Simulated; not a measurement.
# NaBa2ReO6, revPBE0: a self-consistent calculation at fixed positions

Program: an electronic-structure code (development build), plane waves with its own PAW datasets. The cell is strained, with displaced atoms. It was generated, and needn't be a real material.

## Input

Lengths are in Å, energies in eV and positions fractional. Keys for the starting density, mixing and convergence are left out.

```yaml
crystal:
  lattice:
    - [0.031458, 4.077878, 4.098895]
    - [4.081948, 0.014216, 4.116137]
    - [4.11025, 4.123422, -0.014086]
  atoms:
    - { symbol: Na, position: [0.498902, 0.49853, 0.505765] }
    - { symbol: Ba, position: [0.24945, 0.248694, 0.247998] }
    - { symbol: Ba, position: [0.752769, 0.748049, 0.751321] }
    - { symbol: Re, position: [0.999095, 0.004504, 0.997813] }
    - { symbol: O, position: [0.77577, 0.21511, 0.230016] }
    - { symbol: O, position: [0.220747, 0.778581, 0.228322] }
    - { symbol: O, position: [0.225643, 0.769971, 0.777566] }
    - { symbol: O, position: [0.775908, 0.217675, 0.778704] }
    - { symbol: O, position: [0.229486, 0.22749, 0.773154] }
    - { symbol: O, position: [0.778068, 0.779084, 0.219821] }
kpoints:
  mp_grid: { grid: [2, 2, 2], shift: [0, 0, 0] }
magnetization:
  spin_polarized: false
scf:
  occupations: { method: fermi_dirac }
hamiltonian:
  pseudopotentials: { kind: paw }
  xc: revpbe0
basis:
  ecutwfc: 420
```

## Result

The hybrid ran on the mesh above. Its free energy and density were then corrected to a 4×4×4 mesh, by adding the change that a revPBE run showed between the two meshes.

- Free energy: -27695.5453 eV per cell, -2769.5545 eV per atom (its zero depends on the PAW datasets)
- Valence electrons: 80
- k-points at the start of the run: 8
- Spin: not polarised

Electrons near each atom are the smooth valence density's integral over a sphere (radii in Å: Na 1.40, Ba 1.40, Re 1.40, O 0.95). The spheres may overlap, only waves up to 11 Å⁻¹ are summed, and the values aren't ionic charges.

| Atom | Electrons |
|---|---|
| Na 1 | 8.68 |
| Ba 2 | 7.36 |
| Ba 3 | 7.36 |
| Re 4 | 15.55 |
| O 5 | 5.84 |
| O 6 | 5.81 |
| O 7 | 5.81 |
| O 8 | 5.84 |
| O 9 | 5.80 |
| O 10 | 5.82 |

Long-wave Fourier components of the smooth valence density, as its integral over the cell times exp(-iG·r), in electrons:

| h k l | d, Å | Re | Im |
|---|---|---|---|
| 0 0 1 | 4.764 | 8.66 | 0.39 |
| 1 1 1 | 4.742 | 8.01 | 0.05 |
| 0 1 0 | 4.720 | 8.99 | -0.26 |
| 1 0 0 | 4.693 | 8.65 | -0.07 |
| 1 1 0 | 4.114 | 18.0 | 0.99 |
| 1 0 1 | 4.093 | 18.1 | -0.17 |
| 0 1 1 | 4.080 | 18.0 | -0.81 |
| 0 1 -1 | 2.913 | 12.8 | 0.75 |
| 1 1 2 | 2.911 | 12.6 | -0.06 |
| 1 2 1 | 2.898 | 12.6 | -0.33 |
| 1 0 -1 | 2.896 | 12.5 | 0.69 |
| 2 1 1 | 2.891 | 12.5 | 0.31 |
| 1 -1 0 | 2.869 | 12.6 | 0.55 |
| 1 1 -1 | 2.486 | -1.06 | -0.19 |

This state isn't known to be the ground state.
